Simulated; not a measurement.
# Co8Nb8Sn8, LDA: a self-consistent calculation at fixed positions

Program: an electronic-structure code (development build), plane waves with its own PAW datasets. The cell is disordered. It was generated, and needn't be a real material.

## Input

Lengths are in Å, energies in eV and positions fractional. Keys for the starting density, mixing and convergence are left out.

```yaml
crystal:
  lattice:
    - [8.326097, 1.268362, 0.905218]
    - [-1.140392, 7.872185, -0.687238]
    - [0.884384, 0.975594, 6.762419]
  atoms:
    - { symbol: Co, position: [0.093606, 0.37625, 0.262941] }
    - { symbol: Co, position: [0.562309, 0.438174, 0.673333] }
    - { symbol: Co, position: [0.262787, 0.13332, 0.28141] }
    - { symbol: Co, position: [0.185447, 0.21407, 0.947325] }
    - { symbol: Co, position: [0.947576, 0.084037, 0.876226] }
    - { symbol: Co, position: [0.456467, 0.302302, 0.40318] }
    - { symbol: Co, position: [0.922978, 0.566244, 0.501563] }
    - { symbol: Co, position: [0.191291, 0.842894, 0.397655] }
    - { symbol: Nb, position: [0.934406, 0.99812, 0.309964] }
    - { symbol: Nb, position: [0.298029, 0.903027, 0.999679] }
    - { symbol: Nb, position: [0.038308, 0.65411, 0.061467] }
    - { symbol: Nb, position: [0.520385, 0.972856, 0.36124] }
    - { symbol: Nb, position: [0.776276, 0.374787, 0.261193] }
    - { symbol: Nb, position: [0.433387, 0.626298, 0.312292] }
    - { symbol: Nb, position: [0.637352, 0.179043, 0.994917] }
    - { symbol: Nb, position: [0.738773, 0.568886, 0.907894] }
    - { symbol: Sn, position: [0.88602, 0.251246, 0.582905] }
    - { symbol: Sn, position: [0.27516, 0.685762, 0.703767] }
    - { symbol: Sn, position: [0.973331, 0.802182, 0.71874] }
    - { symbol: Sn, position: [0.386212, 0.406505, 0.039425] }
    - { symbol: Sn, position: [0.742592, 0.717274, 0.312299] }
    - { symbol: Sn, position: [0.675995, 0.83987, 0.6718] }
    - { symbol: Sn, position: [0.460276, 0.135512, 0.717795] }
    - { symbol: Sn, position: [0.064395, 0.435463, 0.753357] }
kpoints:
  mp_grid: { grid: [3, 3, 3], shift: [0.5, 0.0, 0.5] }
magnetization:
  spin_polarized: false
scf:
  occupations: { method: cold, width: 0.1077 }
  lower_state_search: "off"
hamiltonian:
  pseudopotentials: { kind: paw }
  xc: lda
basis:
  ecutwfc: 420
```

## Result

- Free energy: -123064.6932 eV per cell, -5127.6955 eV per atom (its zero depends on the PAW datasets)
- Energy extrapolated to zero smearing: -123064.6900 eV per cell
- Valence electrons: 352
- k-points at the start of the run: 14
- Spin: not polarised

Electrons near each atom are the smooth valence density's integral over a sphere (radii in Å: Co 1.39, Nb 1.40, Sn 1.40). The spheres may overlap, only waves up to 11 Å⁻¹ are summed, and the values aren't ionic charges.

| Atom | Electrons |
|---|---|
| Co 1 | 16.74 |
| Co 2 | 16.57 |
| Co 3 | 16.68 |
| Co 4 | 16.80 |
| Co 5 | 16.55 |
| Co 6 | 16.74 |
| Co 7 | 16.92 |
| Co 8 | 16.75 |
| Nb 9 | 11.12 |
| Nb 10 | 11.22 |
| Nb 11 | 11.41 |
| Nb 12 | 11.31 |
| Nb 13 | 11.25 |
| Nb 14 | 11.33 |
| Nb 15 | 11.28 |
| Nb 16 | 11.30 |
| Sn 17 | 12.62 |
| Sn 18 | 12.65 |
| Sn 19 | 12.76 |
| Sn 20 | 12.60 |
| Sn 21 | 12.81 |
| Sn 22 | 12.53 |
| Sn 23 | 12.68 |
| Sn 24 | 12.62 |

Long-wave Fourier components of the smooth valence density, as the integral over the cell of the density times exp(-iG·r), in electrons:

| h k l | d, Å | Re | Im |
|---|---|---|---|
| 1 0 0 | 8.196 | 17.0 | -15.5 |
| 0 1 0 | 7.978 | -15.8 | -23.3 |
| 0 0 1 | 6.662 | -18.6 | -7.07 |
| 1 0 1 | 5.958 | -12.9 | -11.7 |
| 1 -1 0 | 5.750 | 11.1 | -32.4 |
| 1 1 0 | 5.684 | -14.2 | -0.79 |
| 0 1 1 | 5.213 | 2.94 | -26.0 |
| 0 1 -1 | 5.019 | 16.4 | -18.2 |
| 1 1 1 | 4.834 | -13.7 | 14.3 |
| 1 -1 1 | 4.715 | 11.0 | 8.24 |
| 1 0 -1 | 4.629 | 30.5 | -22.8 |
| 2 0 0 | 4.098 | 17.9 | 6.63 |
| 1 -1 -1 | 4.063 | 24.7 | 17.6 |
| 0 2 0 | 3.989 | -16.2 | 2.92 |

This state isn't known to be the ground state. Spin polarisation was switched off, and a magnetic state may lie much lower.
